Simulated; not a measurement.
# Co2B2N2H10, r2SCAN: a self-consistent calculation at fixed positions

Program: an electronic-structure code (development build), plane waves with its own PAW datasets. The cell is a known structure type with other elements put in, then strained and with its atoms displaced. It was generated, and needn't be a real material.

## Input

Lengths are in Å, energies in eV and positions fractional. Keys for the starting density, mixing and convergence are left out.

```yaml
crystal:
  lattice:
    - [3.086521, 2.724312, -0.025311]
    - [3.103612, -2.743653, 0.038342]
    - [-0.016119, 0.089105, -7.642694]
  atoms:
    - { symbol: Co, position: [0.641507, 0.355211, 0.14958] }
    - { symbol: Co, position: [0.349724, 0.636735, 0.654118] }
    - { symbol: B, position: [0.867573, 0.170299, 0.983176] }
    - { symbol: B, position: [0.137922, 0.876271, 0.473816] }
    - { symbol: "N", position: [0.12086, 0.868082, 0.039366] }
    - { symbol: "N", position: [0.900272, 0.140853, 0.553987] }
    - { symbol: H, position: [0.962, 0.320671, 0.895803] }
    - { symbol: H, position: [0.001322, 0.686746, 0.407268] }
    - { symbol: H, position: [0.664051, 0.036986, 0.925398] }
    - { symbol: H, position: [0.324739, 0.991564, 0.397126] }
    - { symbol: H, position: [0.214162, 0.807383, 0.968854] }
    - { symbol: H, position: [0.794715, 0.211676, 0.455073] }
    - { symbol: H, position: [0.018486, 0.740059, 0.107658] }
    - { symbol: H, position: [0.997066, 0.221869, 0.613107] }
    - { symbol: H, position: [0.215617, 0.008634, 0.125145] }
    - { symbol: H, position: [0.717693, 0.042502, 0.613954] }
kpoints:
  mp_grid: { grid: [5, 5, 3], shift: [0.0, 0.5, 0.0] }
magnetization:
  spin_polarized: false
scf:
  occupations: { method: fermi_dirac }
  lower_state_search: "off"
hamiltonian:
  pseudopotentials: { kind: paw }
  xc: r2scan
basis:
  ecutwfc: 500
```

## Result

- Free energy: -11484.9921 eV per cell, -717.8120 eV per atom (its zero depends on the PAW datasets)
- Energy extrapolated to zero smearing: -11484.7608 eV per cell
- Valence electrons: 60
- k-points at the start of the run: 38
- Spin: not polarised

Electrons near each atom are the smooth valence density's integral over a sphere (radii in Å: Co 1.39, B 1.15, N 1.02, H 0.66). The spheres may overlap, only waves up to 11 Å⁻¹ are summed, and the values aren't ionic charges.

| Atom | Electrons |
|---|---|
| Co 1 | 16.63 |
| Co 2 | 16.38 |
| B 3 | 4.32 |
| B 4 | 4.10 |
| N 5 | 6.12 |
| N 6 | 6.12 |
| H 7 | 0.95 |
| H 8 | 0.84 |
| H 9 | 0.82 |
| H 10 | 0.86 |
| H 11 | 1.87 |
| H 12 | 1.18 |
| H 13 | 1.25 |
| H 14 | 1.77 |
| H 15 | 1.02 |
| H 16 | 0.98 |

Long-wave Fourier components of the smooth valence density, as its integral over the cell times exp(-iG·r), in electrons:

| h k l | d, Å | Re | Im |
|---|---|---|---|
| 0 0 1 | 7.641 | 0.58 | 0.33 |
| 0 1 0 | 4.110 | -7.39 | -1.33 |
| 1 0 0 | 4.085 | -5.71 | -0.90 |
| 0 0 2 | 3.821 | 3.99 | -28.9 |
| 0 1 -1 | 3.651 | 13.5 | -8.16 |
| 1 0 1 | 3.625 | 13.9 | 10.3 |
| 0 1 1 | 3.590 | -13.7 | -9.34 |
| 1 0 -1 | 3.581 | -15.0 | 9.27 |
| 1 1 0 | 3.095 | 36.0 | -0.01 |
| 1 1 -1 | 2.873 | 0.87 | -0.02 |
| 1 1 1 | 2.865 | 0.47 | 0.83 |
| 0 1 -2 | 2.827 | 11.9 | -12.7 |
| 1 0 2 | 2.811 | 11.2 | 11.8 |
| 0 1 2 | 2.771 | 9.63 | 11.9 |

This state isn't known to be the ground state.
